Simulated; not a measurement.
# Mn2Ba2Ge2, r2SCAN +U: a self-consistent calculation at fixed positions

Program: an electronic-structure code (development build), plane waves with its own PAW datasets. The cell matches entry 9008362 of the Crystallography Open Database, at 1.028 times its volume per atom.

## Input

Lengths are in Å, energies in eV and positions fractional. Keys for the starting density, mixing and convergence are left out.

```yaml
crystal:
  lattice:
    - [4.541459, 0.0, 0.0]
    - [0.0, 4.541459, 0.0]
    - [0.0, 0.0, 7.992968]
  atoms:
    - { symbol: Mn, position: [0.0, 0.0, 0.0], spin: 4.5 }
    - { symbol: Mn, position: [0.5, 0.5, 0.0], spin: -4.5 }
    - { symbol: Ba, position: [0.5, 0.0, 0.668] }
    - { symbol: Ba, position: [0.0, 0.5, 0.332] }
    - { symbol: Ge, position: [0.5, 0.0, 0.1905] }
    - { symbol: Ge, position: [0.0, 0.5, 0.8095] }
kpoints:
  mp_grid: { grid: [4, 4, 3], shift: [0.5, 0.5, 0.5] }
magnetization:
  spin_polarized: true
scf:
  occupations: { method: fermi_dirac, width: 0.054 }
hamiltonian:
  pseudopotentials: { kind: paw }
  xc: r2scan
  hubbard:
    sites: [{ species: Mn, l: d, u: 4.03, j: 0.74 }]
    projectors: all-electron-ortho-atomic
basis:
  ecutwfc: 500
```

## Result

- Free energy: -28344.4458 eV per cell, -4724.0743 eV per atom (its zero depends on the PAW datasets)
- Energy extrapolated to zero smearing: -28344.4457 eV per cell
- Valence electrons: 78
- k-points at the start of the run: 6
- Spin: collinear
- Total spin moment of the cell: about 0.0 μB

Electrons near each atom are the smooth valence density's integral over a sphere (radii in Å: Mn 1.40, Ba 1.40, Ge 1.40). The spheres may overlap, only waves up to 11 Å⁻¹ are summed, and the values aren't ionic charges. The spin moments are the program's own, from other spheres that don't overlap.

| Atom | Electrons | Spin moment, μB |
|---|---|---|
| Mn 1 | 13.90 | 4.50 |
| Mn 2 | 13.90 | -4.50 |
| Ba 3 | 7.37 | 0.00 |
| Ba 4 | 7.37 | 0.00 |
| Ge 5 | 13.02 | 0.00 |
| Ge 6 | 13.02 | 0.00 |

Long-wave Fourier components of the smooth valence density, as its integral over the cell times exp(-iG·r), in electrons:

| h k l | d, Å | Re | Im |
|---|---|---|---|
| 0 0 1 | 7.993 | 29.7 | 0.00 |
| 0 0 2 | 3.997 | 1.51 | 0.00 |
| 0 1 1 | 3.949 | 0.00 | -12.1 |
| 0 1 -1 | 3.949 | 0.00 | 12.1 |
| 1 0 1 | 3.949 | 0.00 | 12.1 |
| 1 0 -1 | 3.949 | 0.00 | -12.1 |
| 1 1 0 | 3.211 | -6.59 | 0.00 |
| 1 -1 0 | 3.211 | -6.59 | 0.00 |
| 0 1 2 | 3.000 | 0.00 | -19.0 |
| 0 1 -2 | 3.000 | 0.00 | 19.0 |
| 1 0 2 | 3.000 | 0.00 | 19.0 |
| 1 0 -2 | 3.000 | 0.00 | -19.0 |
| 1 1 1 | 2.980 | 16.9 | 0.00 |
| 1 1 -1 | 2.980 | 16.9 | 0.00 |

This state isn't known to be the ground state.
